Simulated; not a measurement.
# Tm2Tl2, PBE +U: a self-consistent calculation at fixed positions

Program: an electronic-structure code (development build), plane waves with its own PAW datasets. The cell matches entry 1527556 of the Crystallography Open Database, at 0.964 times its volume per atom.

## Input

Lengths are in Å, energies in eV and positions fractional. Keys for the starting density, mixing and convergence are left out.

```yaml
crystal:
  lattice:
    - [3.6659151, 3.6659151, 0.0]
    - [0.0, 3.6659151, 3.6659151]
    - [3.6659151, 0.0, 3.6659151]
  atoms:
    - { symbol: Tm, position: [0.25, 0.25, 0.25], spin: 2.0 }
    - { symbol: Tm, position: [0.75, 0.75, 0.75], spin: 2.0 }
    - { symbol: Tl, position: [0.0, 0.0, 0.0] }
    - { symbol: Tl, position: [0.5, 0.5, 0.5] }
kpoints:
  mp_grid: { grid: [4, 4, 4], shift: [0.0, 0.0, 0.0] }
magnetization:
  spin_polarized: true
scf:
  occupations: { method: tetrahedron }
hamiltonian:
  pseudopotentials: { kind: paw }
  xc: pbe
  hubbard:
    projectors: all-electron-ortho-atomic
    sites: [{ species: Tm, l: f, u: 3.57, j: 0.51 }]
basis:
  ecutwfc: 420
```

## Result

- Free energy: -48711.9335 eV per cell, -12177.9834 eV per atom (its zero depends on the PAW datasets)
- Valence electrons: 72
- k-points at the start of the run: 36 (the crystal's symmetry wasn't imposed)
- Spin: collinear
- Total spin moment of the cell: about 2.3 μB

Electrons near each atom are the smooth valence density's integral over a sphere (radii in Å: Tm 1.40, Tl 1.40). The spheres may overlap, only waves up to 11 Å⁻¹ are summed, and the values aren't ionic charges. The spin moments are the program's own, from other spheres that don't overlap.

| Atom | Electrons | Spin moment, μB |
|---|---|---|
| Tm 1 | 20.97 | 1.19 |
| Tm 2 | 20.97 | 1.19 |
| Tl 3 | 11.45 | -0.01 |
| Tl 4 | 11.45 | -0.01 |

Long-wave Fourier components of the smooth valence density, as its integral over the cell times exp(-iG·r), in electrons:

| h k l | d, Å | Re | Im |
|---|---|---|---|
| 0 1 1 | 3.666 | -18.2 | 0.00 |
| 1 0 1 | 3.666 | -18.2 | 0.00 |
| 1 1 0 | 3.666 | -18.2 | 0.00 |
| 0 1 -1 | 2.592 | 40.3 | 0.00 |
| 1 0 -1 | 2.592 | 40.4 | 0.00 |
| 1 1 2 | 2.592 | 40.3 | 0.00 |
| 1 2 1 | 2.592 | 40.3 | 0.00 |
| 1 -1 0 | 2.592 | 40.4 | 0.00 |
| 2 1 1 | 2.592 | 40.4 | 0.00 |
| 0 0 2 | 2.116 | -16.6 | 0.00 |
| 0 2 0 | 2.116 | -16.6 | 0.00 |
| 2 0 0 | 2.116 | -16.5 | 0.00 |
| 2 2 2 | 2.116 | -16.6 | 0.00 |
| 0 2 2 | 1.833 | 27.6 | 0.00 |

A later search on this cell and these settings reached a lower state, so the state above isn't the ground state. An open f shell has many self-consistent states, and a run often ends in a higher one.
